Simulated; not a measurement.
# O4F4Sb4, a composed functional: a self-consistent calculation at fixed positions

Program: an electronic-structure code (development build), plane waves with its own PAW datasets. The cell is a known structure type with other elements put in, then strained and with its atoms displaced. It was generated, and needn't be a real material.

## Input

Lengths are in Å, energies in eV and positions fractional. Keys for the starting density, mixing and convergence are left out.

```yaml
crystal:
  lattice:
    - [-4.211355, -0.107159, 3.406755]
    - [4.388272, 0.045017, 3.616773]
    - [0.18121, 5.377689, 3.466801]
  atoms:
    - { symbol: O, position: [0.690915, 0.966909, 0.494734] }
    - { symbol: O, position: [0.013293, 0.199191, 0.971187] }
    - { symbol: O, position: [0.337558, 0.045785, 0.408552] }
    - { symbol: O, position: [0.959545, 0.755379, 0.004688] }
    - { symbol: F, position: [0.493424, 0.440661, 0.989293] }
    - { symbol: F, position: [0.930702, 0.478789, 0.515642] }
    - { symbol: F, position: [0.496286, 0.453404, 0.469614] }
    - { symbol: F, position: [0.502308, 0.044951, 0.991747] }
    - { symbol: Sb, position: [0.654328, 0.369674, 0.282911] }
    - { symbol: Sb, position: [0.099018, 0.970114, 0.205607] }
    - { symbol: Sb, position: [0.339954, 0.647059, 0.767254] }
    - { symbol: Sb, position: [0.923635, 0.064202, 0.756007] }
kpoints:
  mp_grid: { grid: [4, 4, 4], shift: [0.5, 0.5, 0.0] }
magnetization:
  spin_polarized: false
scf:
  occupations: { method: methfessel_paxton, width: 0.0729 }
  lower_state_search: "off"
hamiltonian:
  pseudopotentials: { kind: paw }
  xc: { exchange: r2scan, correlation: pbesol }
basis:
  ecutwfc: 500
```

## Result

- Free energy: -31547.1775 eV per cell, -2628.9315 eV per atom (its zero depends on the PAW datasets)
- Energy extrapolated to zero smearing: -31547.1775 eV per cell
- Valence electrons: 112
- k-points at the start of the run: 32
- Spin: not polarised

Electrons near each atom are the smooth valence density's integral over a sphere (radii in Å: O 0.95, F 0.96, Sb 1.40). The spheres may overlap, only waves up to 11 Å⁻¹ are summed, and the values aren't ionic charges.

| Atom | Electrons |
|---|---|
| O 1 | 5.72 |
| O 2 | 5.97 |
| O 3 | 5.80 |
| O 4 | 5.85 |
| F 5 | 6.82 |
| F 6 | 6.74 |
| F 7 | 7.16 |
| F 8 | 6.79 |
| Sb 9 | 14.94 |
| Sb 10 | 13.45 |
| Sb 11 | 13.02 |
| Sb 12 | 13.29 |

Long-wave Fourier components of the smooth valence density, as its integral over the cell times exp(-iG·r), in electrons:

| h k l | d, Å | Re | Im |
|---|---|---|---|
| 0 0 1 | 5.406 | 3.37 | -1.64 |
| 0 1 1 | 4.970 | -1.72 | 0.42 |
| 0 1 0 | 4.936 | 7.58 | -8.58 |
| 1 0 0 | 4.832 | -0.14 | 2.25 |
| 1 0 1 | 4.696 | 10.9 | -2.66 |
| 1 -1 0 | 4.294 | 9.19 | -7.32 |
| 1 1 1 | 3.508 | -0.28 | 5.77 |
| 1 -1 -1 | 3.422 | 42.8 | 1.84 |
| 1 -1 1 | 3.305 | -28.0 | -2.02 |
| 0 1 2 | 3.038 | -1.18 | -7.52 |
| 1 0 -1 | 3.032 | 1.16 | -10.1 |
| 0 1 -1 | 3.014 | 15.3 | 3.05 |
| 1 1 0 | 2.968 | 28.4 | -0.31 |
| 1 0 2 | 2.932 | -9.62 | -5.12 |

This state isn't known to be the ground state.
